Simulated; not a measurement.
# Yb2Pt6, PBE: a self-consistent calculation at fixed positions

Program: an electronic-structure code (development build), plane waves with its own PAW datasets. The cell matches entry 1522642 of the Crystallography Open Database, at 1.019 times its volume per atom.

## Input

Lengths are in Å, energies in eV and positions fractional. Keys for the starting density, mixing and convergence are left out.

```yaml
crystal:
  lattice:
    - [4.10641052, 0.0, 0.0]
    - [0.0, 8.21282104, 0.0]
    - [0.0, 0.0, 4.10641052]
  atoms:
    - { symbol: Yb, position: [0.0, 0.0, 0.0], spin: -6.04 }
    - { symbol: Yb, position: [0.0, 0.5, 0.0], spin: -6.04 }
    - { symbol: Pt, position: [0.0, 0.25, 0.5] }
    - { symbol: Pt, position: [0.0, 0.75, 0.5] }
    - { symbol: Pt, position: [0.5, 0.0, 0.5] }
    - { symbol: Pt, position: [0.5, 0.5, 0.5] }
    - { symbol: Pt, position: [0.5, 0.25, 0.0] }
    - { symbol: Pt, position: [0.5, 0.75, 0.0] }
kpoints:
  mp_grid: { grid: [5, 3, 5], shift: [0.0, 0.0, 0.0] }
magnetization:
  spin_polarized: true
scf:
  occupations: { method: fermi_dirac, width: 0.0494 }
  lower_state_search: "off"
hamiltonian:
  pseudopotentials: { kind: paw }
  xc: pbe
basis:
  ecutwfc: 420
```

## Result

- Free energy: -102734.1543 eV per cell, -12841.7693 eV per atom (its zero depends on the PAW datasets)
- Valence electrons: 156
- Spin: collinear
- Total spin moment of the cell: about -1.4 μB

Electrons near each atom are the smooth valence density's integral over a sphere (radii in Å: Yb 1.40, Pt 1.40). The spheres may overlap, only waves up to 11 Å⁻¹ are summed, and the values aren't ionic charges. The spin moments are the program's own, from other spheres that don't overlap.

| Atom | Electrons | Spin moment, μB |
|---|---|---|
| Yb 1 | 22.27 | -0.54 |
| Yb 2 | 22.27 | -0.54 |
| Pt 3 | 16.97 | -0.06 |
| Pt 4 | 16.97 | -0.06 |
| Pt 5 | 16.96 | -0.06 |
| Pt 6 | 16.96 | -0.06 |
| Pt 7 | 16.97 | -0.06 |
| Pt 8 | 16.97 | -0.06 |

Long-wave Fourier components of the smooth valence density, as its integral over the cell times exp(-iG·r), in electrons:

| h k l | d, Å | Re | Im |
|---|---|---|---|
| 0 0 1 | 4.106 | 11.1 | 0.00 |
| 0 2 0 | 4.106 | 11.1 | 0.00 |
| 1 0 0 | 4.106 | 11.1 | 0.00 |
| 0 2 1 | 2.904 | 11.1 | 0.00 |
| 0 2 -1 | 2.904 | 11.1 | 0.00 |
| 1 0 1 | 2.904 | 11.1 | 0.00 |
| 1 0 -1 | 2.904 | 11.1 | 0.00 |
| 1 2 0 | 2.904 | 11.1 | 0.00 |
| 1 -2 0 | 2.904 | 11.1 | 0.00 |
| 1 2 1 | 2.371 | 77.4 | 0.00 |
| 1 2 -1 | 2.371 | 77.4 | 0.00 |
| 1 -2 1 | 2.371 | 77.4 | 0.00 |
| 1 -2 -1 | 2.371 | 77.4 | 0.00 |
| 0 0 2 | 2.053 | 64.2 | 0.00 |

This state isn't known to be the ground state.
